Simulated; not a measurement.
# Sb2Nd2Mn2F2, PBE: a self-consistent calculation at fixed positions

Program: an electronic-structure code (development build), plane waves with its own PAW datasets. The cell is a known structure type with other elements put in, at an estimated volume. It was generated, and needn't be a real material.

## Input

Lengths are in Å, energies in eV and positions fractional. Keys for the starting density, mixing and convergence are left out.

```yaml
crystal:
  lattice:
    - [4.267301, 0.0, 0.0]
    - [0.0, 4.267301, 0.0]
    - [0.0, 0.0, 9.337695]
  atoms:
    - { symbol: Sb, position: [0.0, 0.5, 0.31903] }
    - { symbol: Sb, position: [0.5, 0.0, 0.68097] }
    - { symbol: Nd, position: [0.5, 0.0, 0.13954] }
    - { symbol: Nd, position: [0.0, 0.5, 0.86046] }
    - { symbol: Mn, position: [0.0, 0.0, 0.5] }
    - { symbol: Mn, position: [0.5, 0.5, 0.5] }
    - { symbol: F, position: [0.5, 0.5, 0.0] }
    - { symbol: F, position: [0.0, 0.0, 0.0] }
kpoints:
  mp_grid: { grid: [4, 4, 2], shift: [0.0, 0.0, 0.5] }
magnetization:
  spin_polarized: false
scf:
  occupations: { method: fermi_dirac }
  lower_state_search: "off"
hamiltonian:
  pseudopotentials: { kind: paw }
  xc: pbe
basis:
  ecutwfc: 420
```

## Result

- Free energy: -37047.1157 eV per cell, -4630.8895 eV per atom (its zero depends on the PAW datasets)
- Energy extrapolated to zero smearing: -37046.2843 eV per cell
- Valence electrons: 102
- k-points at the start of the run: 6
- Spin: not polarised

Electrons near each atom are the smooth valence density's integral over a sphere (radii in Å: Sb 1.40, Nd 1.40, Mn 1.40, F 0.96). The spheres may overlap, only waves up to 11 Å⁻¹ are summed, and the values aren't ionic charges.

| Atom | Electrons |
|---|---|
| Sb 1 | 13.23 |
| Sb 2 | 13.23 |
| Nd 3 | 11.47 |
| Nd 4 | 11.47 |
| Mn 5 | 14.24 |
| Mn 6 | 14.24 |
| F 7 | 6.72 |
| F 8 | 6.72 |

Long-wave Fourier components of the smooth valence density, as its integral over the cell times exp(-iG·r), in electrons:

| h k l | d, Å | Re | Im |
|---|---|---|---|
| 0 0 1 | 9.338 | -10.8 | 0.00 |
| 0 0 2 | 4.669 | 19.1 | 0.00 |
| 0 1 1 | 3.881 | 0.00 | 6.26 |
| 0 1 -1 | 3.881 | 0.00 | -6.26 |
| 1 0 1 | 3.881 | 0.00 | -6.26 |
| 1 0 -1 | 3.881 | 0.00 | 6.26 |
| 0 1 2 | 3.150 | 0.00 | -27.7 |
| 0 1 -2 | 3.150 | 0.00 | 27.7 |
| 1 0 2 | 3.150 | 0.00 | 27.7 |
| 1 0 -2 | 3.150 | 0.00 | -27.7 |
| 0 0 3 | 3.113 | -4.54 | 0.00 |
| 1 1 0 | 3.017 | 0.62 | 0.00 |
| 1 -1 0 | 3.017 | 0.62 | 0.00 |
| 1 1 1 | 2.871 | -10.3 | 0.00 |

This state isn't known to be the ground state.
